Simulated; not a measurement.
# BaHSiGaZn3Br6, PBE: a self-consistent calculation at fixed positions

Program: an electronic-structure code (development build), plane waves with its own PAW datasets. The cell is a stack of two films. It was generated, and needn't be a real material.

## Input

Lengths are in Å, energies in eV and positions fractional. Keys for the starting density, mixing and convergence are left out.

```yaml
crystal:
  lattice:
    - [4.635706, 0.007864, 0.005289]
    - [0.012975, 7.681221, -0.028167]
    - [0.011177, -0.036084, 9.788578]
  atoms:
    - { symbol: Ba, position: [0.388557, 0.552072, 0.12244] }
    - { symbol: H, position: [0.262702, 0.224349, 0.122978] }
    - { symbol: Si, position: [0.841218, 0.898083, 0.120134] }
    - { symbol: Ga, position: [0.923935, 0.22266, 0.129772] }
    - { symbol: Zn, position: [0.73265, 0.687547, 0.367766] }
    - { symbol: Zn, position: [0.227888, 0.436399, 0.622306] }
    - { symbol: Zn, position: [0.733709, 0.174846, 0.856801] }
    - { symbol: Br, position: [0.225648, 0.447737, 0.375849] }
    - { symbol: Br, position: [0.742702, 0.189969, 0.617375] }
    - { symbol: Br, position: [0.229297, 0.911778, 0.874512] }
    - { symbol: Br, position: [0.244244, 0.944306, 0.376526] }
    - { symbol: Br, position: [0.739873, 0.683436, 0.62336] }
    - { symbol: Br, position: [0.243288, 0.452405, 0.869773] }
kpoints:
  mp_grid: { grid: [4, 3, 2], shift: [0.5, 0.0, 0.0] }
magnetization:
  spin_polarized: false
scf:
  occupations: { method: fermi_dirac }
  lower_state_search: "off"
hamiltonian:
  pseudopotentials: { kind: paw }
  xc: pbe
basis:
  ecutwfc: 420
```

## Result

- Free energy: -37043.7493 eV per cell, -2849.5192 eV per atom (its zero depends on the PAW datasets)
- Energy extrapolated to zero smearing: -37043.6536 eV per cell
- Valence electrons: 106
- k-points at the start of the run: 12
- Spin: not polarised

Electrons near each atom are the smooth valence density's integral over a sphere (radii in Å: Ba 1.40, H 0.66, Si 1.40, Ga 1.40, Zn 1.40, Br 1.40). The spheres may overlap, only waves up to 11 Å⁻¹ are summed, and the values aren't ionic charges.

| Atom | Electrons |
|---|---|
| Ba 1 | 7.51 |
| H 2 | 0.68 |
| Si 3 | 2.76 |
| Ga 4 | 12.01 |
| Zn 5 | 10.98 |
| Zn 6 | 10.94 |
| Zn 7 | 10.97 |
| Br 8 | 6.18 |
| Br 9 | 6.06 |
| Br 10 | 5.97 |
| Br 11 | 5.96 |
| Br 12 | 6.04 |
| Br 13 | 6.20 |

Long-wave Fourier components of the smooth valence density, as its integral over the cell times exp(-iG·r), in electrons:

| h k l | d, Å | Re | Im |
|---|---|---|---|
| 0 0 1 | 9.788 | -0.36 | -0.73 |
| 0 1 0 | 7.681 | -13.1 | -10.7 |
| 0 1 -1 | 6.064 | 0.26 | -15.3 |
| 0 1 1 | 6.021 | 21.3 | -13.3 |
| 0 0 2 | 4.894 | -2.84 | -0.58 |
| 1 0 0 | 4.636 | 6.61 | 2.71 |
| 1 0 1 | 4.193 | 5.49 | -2.48 |
| 1 0 -1 | 4.186 | 1.61 | 5.41 |
| 0 1 -2 | 4.141 | 13.1 | -9.48 |
| 0 1 2 | 4.114 | -14.4 | 12.2 |
| 1 1 0 | 3.975 | 5.92 | 4.34 |
| 1 -1 0 | 3.963 | 3.54 | 24.7 |
| 0 2 0 | 3.841 | -5.82 | -7.48 |
| 1 1 -1 | 3.685 | 37.9 | -5.06 |

This state isn't known to be the ground state.
